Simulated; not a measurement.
# YO3Mn, revPBE0: a self-consistent calculation at fixed positions

Program: an electronic-structure code (development build), plane waves with its own PAW datasets. The cell is a known structure type with other elements put in, then strained and with its atoms displaced. It was generated, and needn't be a real material.

## Input

Lengths are in Å, energies in eV and positions fractional. Keys for the starting density, mixing and convergence are left out.

```yaml
crystal:
  lattice:
    - [3.775678, -0.00196, 0.008605]
    - [-0.00196, 3.788223, -0.00121]
    - [0.008605, -0.00121, 3.780751]
  atoms:
    - { symbol: "Y", position: [0.955315, 0.976378, 0.022957] }
    - { symbol: O, position: [0.468259, 0.465993, 0.013368] }
    - { symbol: O, position: [0.967024, 0.540944, 0.531145] }
    - { symbol: O, position: [0.489891, 0.044246, 0.538837] }
    - { symbol: Mn, position: [0.504911, 0.462512, 0.486475], spin: 4.5 }
kpoints:
  mp_grid: { grid: [5, 5, 5], shift: [0, 0, 0] }
magnetization:
  spin_polarized: true
scf:
  occupations: { method: fermi_dirac }
hamiltonian:
  pseudopotentials: { kind: paw }
  xc: revpbe0
basis:
  ecutwfc: 420
```

## Result

- Free energy: -9463.0379 eV per cell, -1892.6076 eV per atom (its zero depends on the PAW datasets)
- Energy extrapolated to zero smearing: -9463.0364 eV per cell
- Valence electrons: 44
- k-points at the start of the run: 63
- Spin: collinear
- Total spin moment of the cell: about 4.0 μB

Electrons near each atom are the smooth valence density's integral over a sphere (radii in Å: Y 1.40, O 0.95, Mn 1.40). The spheres may overlap, only waves up to 11 Å⁻¹ are summed, and the values aren't ionic charges. The spin moments are the program's own, from other spheres that don't overlap.

| Atom | Electrons | Spin moment, μB |
|---|---|---|
| Y 1 | 8.59 | 0.03 |
| O 2 | 5.83 | 0.06 |
| O 3 | 5.84 | 0.09 |
| O 4 | 5.94 | 0.02 |
| Mn 5 | 16.83 | 2.84 |

Long-wave Fourier components of the smooth valence density, as its integral over the cell times exp(-iG·r), in electrons:

| h k l | d, Å | Re | Im |
|---|---|---|---|
| 0 1 0 | 3.788 | -9.94 | -2.91 |
| 0 0 1 | 3.781 | -10.0 | -0.10 |
| 1 0 0 | 3.776 | -10.4 | 1.88 |
| 1 0 1 | 2.678 | 9.74 | -0.14 |
| 0 1 -1 | 2.677 | 9.77 | 1.37 |
| 1 -1 0 | 2.676 | 10.2 | -5.31 |
| 0 1 1 | 2.675 | 9.56 | 2.77 |
| 1 1 0 | 2.673 | 8.99 | 6.67 |
| 1 0 -1 | 2.666 | 9.64 | -0.82 |
| 1 -1 1 | 2.188 | 5.48 | 2.37 |
| 1 1 1 | 2.185 | 5.06 | -2.68 |
| 1 -1 -1 | 2.180 | 4.53 | 8.00 |
| 1 1 -1 | 2.180 | 4.54 | 3.06 |
| 0 2 0 | 1.894 | 16.2 | 2.23 |

This state isn't known to be the ground state.
